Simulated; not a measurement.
# US, CAM-B3LYP: a self-consistent calculation at fixed positions

Program: an electronic-structure code (development build), plane waves with its own PAW datasets. The cell is a known structure type with other elements put in, at an estimated volume. It was generated, and needn't be a real material.

## Input

Lengths are in Å, energies in eV and positions fractional. Keys for the starting density, mixing and convergence are left out.

```yaml
crystal:
  lattice:
    - [0.0, 2.825118, 2.825118]
    - [2.825118, 0.0, 2.825118]
    - [2.825118, 2.825118, 0.0]
  atoms:
    - { symbol: U, position: [0.0, 0.0, 0.0], spin: 2.0 }
    - { symbol: S, position: [0.5, 0.5, 0.5], spin: 0.0 }
kpoints:
  mp_grid: { grid: [6, 6, 6], shift: [0, 0, 0] }
magnetization:
  spin_polarized: true
scf:
  occupations: { method: gaussian, width: 0.0552 }
hamiltonian:
  pseudopotentials: { kind: paw }
  xc: cam_b3lyp
basis:
  ecutwfc: 420
```

## Result

- Free energy: -15035.9853 eV per cell, -7517.9927 eV per atom (its zero depends on the PAW datasets)
- Energy extrapolated to zero smearing: -15035.9852 eV per cell
- Valence electrons: 20
- k-points at the start of the run: 16
- Spin: collinear
- Total spin moment of the cell: about 3.1 μB

Electrons near each atom are the smooth valence density's integral over a sphere (radii in Å: U 1.40, S 1.32). The spheres may overlap, only waves up to 11 Å⁻¹ are summed, and the values aren't ionic charges. The spin moments are the program's own, from other spheres that don't overlap.

| Atom | Electrons | Spin moment, μB |
|---|---|---|
| U 1 | 10.99 | 2.66 |
| S 2 | 5.65 | 0.00 |

Long-wave Fourier components of the smooth valence density, as the integral over the cell of the density times exp(-iG·r), in electrons:

| h k l | d, Å | Re | Im |
|---|---|---|---|
| 0 0 1 | 3.262 | 3.27 | 0.00 |
| 0 1 0 | 3.262 | 3.27 | 0.00 |
| 1 0 0 | 3.262 | 3.27 | 0.00 |
| 1 1 1 | 3.262 | 3.27 | 0.00 |
| 0 1 1 | 2.825 | 7.48 | 0.00 |
| 1 0 1 | 2.825 | 7.48 | 0.00 |
| 1 1 0 | 2.825 | 7.48 | 0.00 |
| 0 1 -1 | 1.998 | 2.98 | 0.00 |
| 1 0 -1 | 1.998 | 2.98 | 0.00 |
| 1 1 2 | 1.998 | 2.98 | 0.00 |
| 1 2 1 | 1.998 | 2.98 | 0.00 |
| 1 -1 0 | 1.998 | 2.98 | 0.00 |
| 2 1 1 | 1.998 | 2.98 | 0.00 |
| 0 1 2 | 1.704 | 0.86 | 0.00 |

This state isn't known to be the ground state. An open f shell has many self-consistent states, and a run often ends in a higher one.
